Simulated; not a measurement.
# Pd4In4Br4, PBE: a self-consistent calculation at fixed positions

Program: an electronic-structure code (development build), plane waves with its own PAW datasets. The cell is a known structure type with other elements put in, then strained and with its atoms displaced. It was generated, and needn't be a real material.

## Input

Lengths are in Å, energies in eV and positions fractional. Keys for the starting density, mixing and convergence are left out.

```yaml
crystal:
  lattice:
    - [6.88375, 0.16524, -0.092237]
    - [0.170343, 7.066421, 0.071111]
    - [3.169681, 0.147696, 6.830486]
  atoms:
    - { symbol: Pd, position: [0.787344, 0.130586, 0.453606] }
    - { symbol: Pd, position: [0.724434, 0.618482, 0.056344] }
    - { symbol: Pd, position: [0.182602, 0.864121, 0.593899] }
    - { symbol: Pd, position: [0.257261, 0.367849, 0.929653] }
    - { symbol: In, position: [0.827433, 0.271064, 0.160657] }
    - { symbol: In, position: [0.625031, 0.808995, 0.412546] }
    - { symbol: In, position: [0.147464, 0.701932, 0.908964] }
    - { symbol: In, position: [0.321826, 0.224374, 0.630498] }
    - { symbol: Br, position: [0.757682, 0.136206, 0.935252] }
    - { symbol: Br, position: [0.734832, 0.612864, 0.578283] }
    - { symbol: Br, position: [0.251871, 0.892425, 0.096755] }
    - { symbol: Br, position: [0.270125, 0.420735, 0.42685] }
kpoints:
  mp_grid: { grid: [3, 3, 3], shift: [0.5, 0.0, 0.0] }
magnetization:
  spin_polarized: false
scf:
  occupations: { method: fermi_dirac }
  lower_state_search: "off"
hamiltonian:
  pseudopotentials: { kind: paw }
  xc: pbe
basis:
  ecutwfc: 420
```

## Result

- Free energy: -61411.8070 eV per cell, -5117.6506 eV per atom (its zero depends on the PAW datasets)
- Energy extrapolated to zero smearing: -61411.7658 eV per cell
- Valence electrons: 152
- k-points at the start of the run: 14
- Spin: not polarised

Electrons near each atom are the smooth valence density's integral over a sphere (radii in Å: Pd 1.40, In 1.40, Br 1.40). The spheres may overlap, only waves up to 11 Å⁻¹ are summed, and the values aren't ionic charges.

| Atom | Electrons |
|---|---|
| Pd 1 | 17.31 |
| Pd 2 | 17.09 |
| Pd 3 | 17.15 |
| Pd 4 | 17.35 |
| In 5 | 11.89 |
| In 6 | 11.74 |
| In 7 | 11.72 |
| In 8 | 11.86 |
| Br 9 | 6.27 |
| Br 10 | 6.34 |
| Br 11 | 6.16 |
| Br 12 | 6.33 |

Long-wave Fourier components of the smooth valence density, as its integral over the cell times exp(-iG·r), in electrons:

| h k l | d, Å | Re | Im |
|---|---|---|---|
| 0 1 0 | 7.059 | -1.30 | -1.41 |
| 0 0 1 | 6.871 | -1.16 | 3.78 |
| 1 0 0 | 6.280 | 5.19 | -0.42 |
| 1 0 1 | 6.016 | 46.5 | -0.77 |
| 0 1 1 | 4.977 | -33.9 | 0.57 |
| 0 1 -1 | 4.873 | -29.8 | 0.60 |
| 1 1 0 | 4.776 | 5.91 | 2.01 |
| 1 1 1 | 4.702 | -25.2 | -5.48 |
| 1 -1 0 | 4.612 | 1.65 | 2.84 |
| 1 -1 1 | 4.465 | 18.4 | 1.15 |
| 1 0 -1 | 3.909 | -28.3 | -6.01 |
| 1 0 2 | 3.720 | 0.31 | 3.23 |
| 0 2 0 | 3.530 | -29.5 | -0.20 |
| 0 0 2 | 3.436 | 44.1 | -4.70 |

This state isn't known to be the ground state.
